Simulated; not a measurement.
# Ti4O6, PBE: a self-consistent calculation at fixed positions

Program: an electronic-structure code (development build), plane waves with its own PAW datasets. The cell matches entry 1010582 of the Crystallography Open Database, at 1.000 times its volume per atom.

## Input

Lengths are in Å, energies in eV and positions fractional. Keys for the starting density, mixing and convergence are left out.

```yaml
crystal:
  lattice:
    - [5.42, 0.0, 0.0]
    - [2.96542, 4.53682, 0.0]
    - [2.96542, 1.6044, 4.24365]
  atoms:
    - { symbol: Ti, position: [0.1, 0.1, 0.1] }
    - { symbol: Ti, position: [0.4, 0.4, 0.4] }
    - { symbol: Ti, position: [0.9, 0.9, 0.9] }
    - { symbol: Ti, position: [0.6, 0.6, 0.6] }
    - { symbol: O, position: [0.7, 0.8, 0.25] }
    - { symbol: O, position: [0.25, 0.7, 0.8] }
    - { symbol: O, position: [0.8, 0.25, 0.7] }
    - { symbol: O, position: [0.3, 0.2, 0.75] }
    - { symbol: O, position: [0.75, 0.3, 0.2] }
    - { symbol: O, position: [0.2, 0.75, 0.3] }
kpoints:
  mp_grid: { grid: [4, 4, 4], shift: [0.0, 0.0, 0.0] }
magnetization:
  spin_polarized: false
scf:
  occupations: { method: fermi_dirac }
  lower_state_search: "off"
hamiltonian:
  pseudopotentials: { kind: paw }
  xc: pbe
basis:
  ecutwfc: 420
```

## Result

- Free energy: -13386.5846 eV per cell, -1338.6585 eV per atom (its zero depends on the PAW datasets)
- Energy extrapolated to zero smearing: -13386.5502 eV per cell
- Valence electrons: 84
- k-points at the start of the run: 13
- Spin: not polarised

Electrons near each atom are the smooth valence density's integral over a sphere (radii in Å: Ti 1.40, O 0.95). The spheres may overlap, only waves up to 11 Å⁻¹ are summed, and the values aren't ionic charges.

| Atom | Electrons |
|---|---|
| Ti 1 | 15.64 |
| Ti 2 | 15.64 |
| Ti 3 | 15.64 |
| Ti 4 | 15.64 |
| O 5 | 6.39 |
| O 6 | 6.39 |
| O 7 | 6.39 |
| O 8 | 6.39 |
| O 9 | 6.39 |
| O 10 | 6.39 |

Long-wave Fourier components of the smooth valence density, as its integral over the cell times exp(-iG·r), in electrons:

| h k l | d, Å | Re | Im |
|---|---|---|---|
| 0 1 1 | 3.732 | 19.7 | 0.00 |
| 1 0 1 | 3.732 | 19.7 | 0.00 |
| 1 1 0 | 3.732 | 19.7 | 0.00 |
| 1 1 2 | 2.704 | -29.3 | 0.00 |
| 1 2 1 | 2.704 | -29.3 | 0.00 |
| 2 1 1 | 2.704 | -29.3 | 0.00 |
| 0 1 -1 | 2.579 | 17.4 | 0.00 |
| 1 0 -1 | 2.579 | 17.4 | 0.00 |
| 1 -1 0 | 2.579 | 17.4 | 0.00 |
| 2 2 2 | 2.264 | -40.3 | 0.00 |
| 0 2 1 | 2.241 | 8.65 | 0.00 |
| 1 0 2 | 2.241 | 8.65 | 0.00 |
| 0 1 2 | 2.241 | -8.65 | 0.00 |
| 1 2 0 | 2.241 | -8.65 | 0.00 |

This state isn't known to be the ground state.
